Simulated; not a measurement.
# Ba2Ti2O6, r2SCAN: a self-consistent calculation at fixed positions

Program: an electronic-structure code (development build), plane waves with its own PAW datasets. The cell matches entry 9016624 of the Crystallography Open Database, at 1.030 times its volume per atom.

## Input

Lengths are in Å, energies in eV and positions fractional. Keys for the starting density, mixing and convergence are left out.

```yaml
crystal:
  lattice:
    - [4.05581838, 4.04422358, 0.0]
    - [0.02314921, 4.05576788, 4.04421348]
    - [4.05581838, 0.01154431, 4.04421348]
  atoms:
    - { symbol: Ba, position: [0.0, 0.0, 0.0] }
    - { symbol: Ba, position: [0.5, 0.5, 0.5] }
    - { symbol: Ti, position: [0.24465, 0.24465, 0.24465] }
    - { symbol: Ti, position: [0.74465, 0.74465, 0.74465] }
    - { symbol: O, position: [0.0013, 0.51, 0.51] }
    - { symbol: O, position: [0.5013, 0.01, 0.01] }
    - { symbol: O, position: [0.01, 0.5013, 0.01] }
    - { symbol: O, position: [0.51, 0.0013, 0.51] }
    - { symbol: O, position: [0.01, 0.01, 0.5013] }
    - { symbol: O, position: [0.51, 0.51, 0.0013] }
kpoints:
  mp_grid: { grid: [4, 4, 4], shift: [0.5, 0.5, 0.5] }
magnetization:
  spin_polarized: true
scf:
  occupations: { method: fermi_dirac, width: 0.1494 }
hamiltonian:
  pseudopotentials: { kind: paw }
  xc: r2scan
basis:
  ecutwfc: 500
```

## Result

- Free energy: -20367.6372 eV per cell, -2036.7637 eV per atom (its zero depends on the PAW datasets)
- Energy extrapolated to zero smearing: -20367.6371 eV per cell
- Valence electrons: 80
- k-points at the start of the run: 10
- Spin: collinear, with every site's spin moment under 0.01 μB

Electrons near each atom are the smooth valence density's integral over a sphere (radii in Å: Ba 1.40, Ti 1.40, O 0.95). The spheres may overlap, only waves up to 11 Å⁻¹ are summed, and the values aren't ionic charges.

| Atom | Electrons |
|---|---|
| Ba 1 | 7.41 |
| Ba 2 | 7.41 |
| Ti 3 | 11.69 |
| Ti 4 | 11.69 |
| O 5 | 5.73 |
| O 6 | 5.73 |
| O 7 | 5.73 |
| O 8 | 5.73 |
| O 9 | 5.73 |
| O 10 | 5.73 |

Long-wave Fourier components of the smooth valence density, as its integral over the cell times exp(-iG·r), in electrons:

| h k l | d, Å | Re | Im |
|---|---|---|---|
| 0 1 1 | 4.044 | -17.1 | -1.03 |
| 1 1 0 | 4.044 | -17.1 | -1.03 |
| 1 0 1 | 4.044 | -17.1 | -1.03 |
| 1 1 2 | 2.864 | 11.3 | 4.14 |
| 1 2 1 | 2.864 | 11.3 | 4.14 |
| 2 1 1 | 2.864 | 11.3 | 4.14 |
| 0 1 -1 | 2.856 | 11.1 | 0.00 |
| 1 0 -1 | 2.856 | 11.1 | 0.00 |
| 1 -1 0 | 2.856 | 11.1 | 0.00 |
| 2 2 2 | 2.342 | 13.9 | -8.30 |
| 0 0 2 | 2.333 | 14.3 | -2.78 |
| 2 0 0 | 2.333 | 14.3 | -2.78 |
| 0 2 0 | 2.333 | 14.3 | -2.78 |
| 0 2 2 | 2.022 | 29.8 | -2.05 |

This state isn't known to be the ground state.
